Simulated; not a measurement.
# La2B4, a composed functional: a self-consistent calculation at fixed positions

Program: an electronic-structure code (development build), plane waves with its own PAW datasets. The cell is a known structure type with other elements put in, at an estimated volume. It was generated, and needn't be a real material.

## Input

Lengths are in Å, energies in eV and positions fractional. Keys for the starting density, mixing and convergence are left out.

```yaml
crystal:
  lattice:
    - [5.575067, 0.0, 0.0]
    - [0.0, 3.418359, 0.0]
    - [0.0, 0.0, 4.875208]
  atoms:
    - { symbol: La, position: [0.25, 0.25, 0.1535] }
    - { symbol: La, position: [0.75, 0.75, 0.8465] }
    - { symbol: B, position: [0.058, 0.25, 0.632] }
    - { symbol: B, position: [0.442, 0.25, 0.632] }
    - { symbol: B, position: [0.558, 0.75, 0.368] }
    - { symbol: B, position: [0.942, 0.75, 0.368] }
kpoints:
  mp_grid: { grid: [2, 3, 2], shift: [0, 0, 0] }
magnetization:
  spin_polarized: false
scf:
  occupations: { method: fermi_dirac }
hamiltonian:
  pseudopotentials: { kind: paw }
  xc:
    exchange: hjs_pbesol
    correlation: pbesol
    exx: { coeff: 0.207, omega: 0.158 }
basis:
  ecutwfc: 420
```

## Result

The hybrid ran on the mesh above. Its free energy and density were then corrected to a 3×5×4 mesh, by adding the change that a PBEsol run showed between the two meshes.

- Free energy: -12978.0387 eV per cell, -2163.0065 eV per atom (its zero depends on the PAW datasets)
- Valence electrons: 34
- k-points at the start of the run: 8
- Spin: not polarised

Electrons near each atom are the smooth valence density's integral over a sphere (radii in Å: La 1.40, B 1.15). The spheres may overlap, only waves up to 11 Å⁻¹ are summed, and the values aren't ionic charges.

| Atom | Electrons |
|---|---|
| La 1 | 8.50 |
| La 2 | 8.50 |
| B 3 | 2.59 |
| B 4 | 2.59 |
| B 5 | 2.59 |
| B 6 | 2.59 |

Long-wave Fourier components of the smooth valence density, as its integral over the cell times exp(-iG·r), in electrons:

| h k l | d, Å | Re | Im |
|---|---|---|---|
| 0 0 1 | 4.875 | 2.02 | 0.00 |
| 1 0 1 | 3.670 | -7.11 | 0.00 |
| 1 0 -1 | 3.670 | 7.11 | 0.00 |
| 1 1 0 | 2.914 | -9.51 | 0.00 |
| 1 -1 0 | 2.914 | 9.51 | 0.00 |
| 0 1 1 | 2.799 | -2.09 | 0.00 |
| 0 1 -1 | 2.799 | 2.09 | 0.00 |
| 2 0 0 | 2.788 | -3.37 | 0.00 |
| 1 1 1 | 2.501 | -2.42 | 0.00 |
| 1 1 -1 | 2.501 | -2.42 | 0.00 |
| 1 -1 1 | 2.501 | 2.42 | 0.00 |
| 1 -1 -1 | 2.501 | 2.42 | 0.00 |
| 0 0 2 | 2.438 | -2.28 | 0.00 |
| 2 0 1 | 2.420 | -4.47 | 0.00 |

This state isn't known to be the ground state.
